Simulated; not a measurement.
# Li4Zn2Ge2Au8, r2SCAN: a self-consistent calculation at fixed positions

Program: an electronic-structure code (development build), plane waves with its own PAW datasets. The cell is a known structure type with other elements put in, then strained and with its atoms displaced. It was generated, and needn't be a real material.

## Input

Lengths are in Å, energies in eV and positions fractional. Keys for the starting density, mixing and convergence are left out.

```yaml
crystal:
  lattice:
    - [6.021567, -0.040327, 0.01194]
    - [-0.04222, 6.38595, 0.03595]
    - [0.006694, 0.043259, 7.739237]
  atoms:
    - { symbol: Li, position: [0.029932, 0.810841, 0.890827] }
    - { symbol: Li, position: [0.543166, 0.152347, 0.383357] }
    - { symbol: Li, position: [0.535323, 0.698183, 0.119339] }
    - { symbol: Li, position: [0.03942, 0.297565, 0.625062] }
    - { symbol: Zn, position: [0.525443, 0.67154, 0.644017] }
    - { symbol: Zn, position: [0.014671, 0.327132, 0.141087] }
    - { symbol: Ge, position: [0.057235, 0.807799, 0.381213] }
    - { symbol: Ge, position: [0.527506, 0.173625, 0.89041] }
    - { symbol: Au, position: [0.671794, 0.330427, 0.640859] }
    - { symbol: Au, position: [0.14959, 0.649778, 0.149411] }
    - { symbol: Au, position: [0.645448, 0.846381, 0.877639] }
    - { symbol: Au, position: [0.146959, 0.15167, 0.386759] }
    - { symbol: Au, position: [0.661488, 0.798929, 0.407288] }
    - { symbol: Au, position: [0.160885, 0.185353, 0.891921] }
    - { symbol: Au, position: [0.170212, 0.686932, 0.628622] }
    - { symbol: Au, position: [0.659205, 0.312994, 0.128843] }
kpoints:
  mp_grid: { grid: [3, 3, 3], shift: [0.0, 0.0, 0.5] }
magnetization:
  spin_polarized: false
scf:
  occupations: { method: fermi_dirac }
  lower_state_search: "off"
hamiltonian:
  pseudopotentials: { kind: paw }
  xc: r2scan
basis:
  ecutwfc: 500
```

## Result

- Free energy: -121376.8248 eV per cell, -7586.0516 eV per atom (its zero depends on the PAW datasets)
- Energy extrapolated to zero smearing: -121376.7404 eV per cell
- Valence electrons: 216
- k-points at the start of the run: 14
- Spin: not polarised

Electrons near each atom are the smooth valence density's integral over a sphere (radii in Å: Li 1.40, Zn 1.40, Ge 1.40, Au 1.40). The spheres may overlap, only waves up to 11 Å⁻¹ are summed, and the values aren't ionic charges.

| Atom | Electrons |
|---|---|
| Li 1 | 3.33 |
| Li 2 | 3.34 |
| Li 3 | 3.43 |
| Li 4 | 3.73 |
| Zn 5 | 12.60 |
| Zn 6 | 12.43 |
| Ge 7 | 14.13 |
| Ge 8 | 14.06 |
| Au 9 | 18.03 |
| Au 10 | 18.27 |
| Au 11 | 18.18 |
| Au 12 | 18.11 |
| Au 13 | 18.12 |
| Au 14 | 18.12 |
| Au 15 | 18.25 |
| Au 16 | 18.23 |

Long-wave Fourier components of the smooth valence density, as its integral over the cell times exp(-iG·r), in electrons:

| h k l | d, Å | Re | Im |
|---|---|---|---|
| 0 0 1 | 7.739 | -1.65 | 1.06 |
| 0 1 0 | 6.385 | 0.97 | 0.39 |
| 1 0 0 | 6.021 | 0.41 | -0.78 |
| 0 1 1 | 4.953 | 0.84 | -26.5 |
| 0 1 -1 | 4.898 | 0.11 | -33.1 |
| 1 0 1 | 4.759 | -12.9 | -26.8 |
| 1 0 -1 | 4.745 | 1.42 | 31.3 |
| 1 -1 0 | 4.410 | -7.43 | -1.01 |
| 1 1 0 | 4.352 | 2.61 | -1.09 |
| 0 0 2 | 3.869 | 2.31 | 2.37 |
| 1 -1 -1 | 3.841 | -8.71 | 1.74 |
| 1 -1 1 | 3.822 | -15.8 | 6.20 |
| 1 1 1 | 3.809 | -13.4 | 6.72 |
| 1 1 -1 | 3.777 | -16.9 | 8.81 |

This state isn't known to be the ground state.
